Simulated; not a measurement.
# FeW2S4, r2SCAN: a self-consistent calculation at fixed positions

Program: an electronic-structure code (development build), plane waves with its own PAW datasets. The cell is a known structure type with other elements put in, then strained and with its atoms displaced. It was generated, and needn't be a real material.

## Input

Lengths are in Å, energies in eV and positions fractional. Keys for the starting density, mixing and convergence are left out.

```yaml
crystal:
  lattice:
    - [-0.049014, 3.42999, -0.000351]
    - [5.865606, -0.084893, -0.000689]
    - [-2.946341, 1.757903, -6.026952]
  atoms:
    - { symbol: Fe, position: [0.933211, 0.975088, 0.024998] }
    - { symbol: W, position: [0.278272, 0.727623, 0.507555] }
    - { symbol: W, position: [0.744387, 0.252892, 0.495179] }
    - { symbol: S, position: [0.339804, 0.948683, 0.246924] }
    - { symbol: S, position: [0.603955, 0.048973, 0.750659] }
    - { symbol: S, position: [0.846462, 0.464344, 0.229675] }
    - { symbol: S, position: [0.093223, 0.536479, 0.745602] }
kpoints:
  mp_grid: { grid: [6, 4, 3], shift: [0.0, 0.5, 0.0] }
magnetization:
  spin_polarized: false
scf:
  occupations: { method: fermi_dirac }
  lower_state_search: "off"
hamiltonian:
  pseudopotentials: { kind: paw }
  xc: r2scan
basis:
  ecutwfc: 500
```

## Result

- Free energy: -28904.9759 eV per cell, -4129.2823 eV per atom (its zero depends on the PAW datasets)
- Energy extrapolated to zero smearing: -28904.8944 eV per cell
- Valence electrons: 68
- k-points at the start of the run: 36
- Spin: not polarised

Electrons near each atom are the smooth valence density's integral over a sphere (radii in Å: Fe 1.40, W 1.40, S 1.32). The spheres may overlap, only waves up to 11 Å⁻¹ are summed, and the values aren't ionic charges.

| Atom | Electrons |
|---|---|
| Fe 1 | 15.63 |
| W 2 | 12.47 |
| W 3 | 12.42 |
| S 4 | 5.61 |
| S 5 | 5.49 |
| S 6 | 5.44 |
| S 7 | 5.63 |

Long-wave Fourier components of the smooth valence density, as its integral over the cell times exp(-iG·r), in electrons:

| h k l | d, Å | Re | Im |
|---|---|---|---|
| 0 0 1 | 6.027 | -8.30 | -2.06 |
| 0 1 0 | 5.277 | 11.9 | 2.18 |
| 0 1 -1 | 5.269 | 14.9 | 4.43 |
| 0 1 1 | 3.318 | 13.0 | -0.09 |
| 0 1 -2 | 3.312 | 8.24 | 4.43 |
| 1 0 1 | 3.298 | 13.8 | 3.25 |
| 1 0 0 | 3.298 | 9.43 | 5.15 |
| 0 0 2 | 3.014 | 15.1 | -4.79 |
| 1 -1 1 | 2.998 | 20.1 | -2.10 |
| 0 2 -1 | 2.932 | 19.0 | 7.12 |
| 1 1 0 | 2.924 | 19.0 | 5.14 |
| 1 -1 0 | 2.685 | -9.14 | 3.27 |
| 1 -1 2 | 2.683 | 5.22 | 3.20 |
| 0 2 0 | 2.639 | 4.76 | 1.74 |

This state isn't known to be the ground state.
